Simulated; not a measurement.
# RbPbF3, PBE: a self-consistent calculation at fixed positions

Program: an electronic-structure code (development build), plane waves with its own PAW datasets. The cell is a known structure type with other elements put in, at an estimated volume. It was generated, and needn't be a real material.

## Input

Lengths are in Å, energies in eV and positions fractional. Keys for the starting density, mixing and convergence are left out.

```yaml
crystal:
  lattice:
    - [4.495045, 0.0, 0.0]
    - [0.0, 4.495045, 0.0]
    - [0.0, 0.0, 4.495045]
  atoms:
    - { symbol: Rb, position: [0.0, 0.0, 0.0] }
    - { symbol: Pb, position: [0.5, 0.5, 0.5] }
    - { symbol: F, position: [0.0, 0.5, 0.5] }
    - { symbol: F, position: [0.5, 0.0, 0.5] }
    - { symbol: F, position: [0.5, 0.5, 0.0] }
kpoints:
  mp_grid: { grid: [4, 4, 4], shift: [0.5, 0.5, 0.5] }
magnetization:
  spin_polarized: false
scf:
  occupations: { method: fermi_dirac }
  lower_state_search: "off"
hamiltonian:
  pseudopotentials: { kind: paw }
  xc: pbe
basis:
  ecutwfc: 420
```

## Result

- Free energy: -17601.9038 eV per cell, -3520.3808 eV per atom (its zero depends on the PAW datasets)
- Energy extrapolated to zero smearing: -17601.9038 eV per cell
- Valence electrons: 44
- k-points at the start of the run: 4
- Spin: not polarised

Electrons near each atom are the smooth valence density's integral over a sphere (radii in Å: Rb 1.40, Pb 1.40, F 0.96). The spheres may overlap, only waves up to 11 Å⁻¹ are summed, and the values aren't ionic charges.

| Atom | Electrons |
|---|---|
| Rb 1 | 7.45 |
| Pb 2 | 12.13 |
| F 3 | 6.73 |
| F 4 | 6.73 |
| F 5 | 6.73 |

Long-wave Fourier components of the smooth valence density, as its integral over the cell times exp(-iG·r), in electrons:

| h k l | d, Å | Re | Im |
|---|---|---|---|
| 0 0 1 | 4.495 | -10.5 | 0.00 |
| 0 1 0 | 4.495 | -10.5 | 0.00 |
| 1 0 0 | 4.495 | -10.5 | 0.00 |
| 0 1 1 | 3.179 | 6.71 | 0.00 |
| 0 1 -1 | 3.179 | 6.71 | 0.00 |
| 1 0 1 | 3.179 | 6.71 | 0.00 |
| 1 0 -1 | 3.179 | 6.71 | 0.00 |
| 1 1 0 | 3.179 | 6.71 | 0.00 |
| 1 -1 0 | 3.179 | 6.71 | 0.00 |
| 1 1 1 | 2.595 | 12.1 | 0.00 |
| 1 1 -1 | 2.595 | 12.1 | 0.00 |
| 1 -1 1 | 2.595 | 12.1 | 0.00 |
| 1 -1 -1 | 2.595 | 12.1 | 0.00 |
| 0 0 2 | 2.248 | 21.3 | 0.00 |

This state isn't known to be the ground state.
